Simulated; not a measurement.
# Ni4Si4, PBE: a self-consistent calculation at fixed positions

Program: an electronic-structure code (development build), plane waves with its own PAW datasets. The cell is a known structure type with other elements put in, at an estimated volume. It was generated, and needn't be a real material.

## Input

Lengths are in Å, energies in eV and positions fractional. Keys for the starting density, mixing and convergence are left out.

```yaml
crystal:
  lattice:
    - [5.957796, 0.0, 0.0]
    - [0.0, 5.439051, 0.0]
    - [0.0, 0.0, 3.284413]
  atoms:
    - { symbol: Ni, position: [0.19, 0.007, 0.25] }
    - { symbol: Ni, position: [0.81, 0.993, 0.75] }
    - { symbol: Ni, position: [0.69, 0.493, 0.75] }
    - { symbol: Ni, position: [0.31, 0.507, 0.25] }
    - { symbol: Si, position: [0.57, 0.19, 0.25] }
    - { symbol: Si, position: [0.43, 0.81, 0.75] }
    - { symbol: Si, position: [0.07, 0.31, 0.75] }
    - { symbol: Si, position: [0.93, 0.69, 0.25] }
kpoints:
  mp_grid: { grid: [3, 4, 6], shift: [0.5, 0.5, 0.5] }
magnetization:
  spin_polarized: false
scf:
  occupations: { method: gaussian, width: 0.122 }
  lower_state_search: "off"
hamiltonian:
  pseudopotentials: { kind: paw }
  xc: pbe
basis:
  ecutwfc: 420
```

## Result

- Free energy: -25905.6594 eV per cell, -3238.2074 eV per atom (its zero depends on the PAW datasets)
- Energy extrapolated to zero smearing: -25905.6422 eV per cell
- Valence electrons: 88
- k-points at the start of the run: 12
- Spin: not polarised

Electrons near each atom are the smooth valence density's integral over a sphere (radii in Å: Ni 1.38, Si 1.40). The spheres may overlap, only waves up to 11 Å⁻¹ are summed, and the values aren't ionic charges.

| Atom | Electrons |
|---|---|
| Ni 1 | 17.96 |
| Ni 2 | 17.96 |
| Ni 3 | 17.96 |
| Ni 4 | 17.96 |
| Si 5 | 3.49 |
| Si 6 | 3.49 |
| Si 7 | 3.49 |
| Si 8 | 3.49 |

Long-wave Fourier components of the smooth valence density, as its integral over the cell times exp(-iG·r), in electrons:

| h k l | d, Å | Re | Im |
|---|---|---|---|
| 1 1 0 | 4.017 | 19.9 | 0.00 |
| 1 -1 0 | 4.017 | 19.9 | 0.00 |
| 2 0 0 | 2.979 | -37.0 | 0.00 |
| 1 0 1 | 2.876 | -48.0 | 0.00 |
| 1 0 -1 | 2.876 | 48.0 | 0.00 |
| 0 2 0 | 2.720 | 49.4 | 0.00 |
| 2 1 0 | 2.613 | -3.25 | 0.00 |
| 2 -1 0 | 2.613 | 3.25 | 0.00 |
| 1 1 1 | 2.543 | 1.06 | 0.00 |
| 1 1 -1 | 2.543 | -1.06 | 0.00 |
| 1 -1 1 | 2.543 | -1.06 | 0.00 |
| 1 -1 -1 | 2.543 | 1.06 | 0.00 |
| 1 2 0 | 2.474 | -3.41 | 0.00 |
| 1 -2 0 | 2.474 | 3.41 | 0.00 |

This state isn't known to be the ground state.
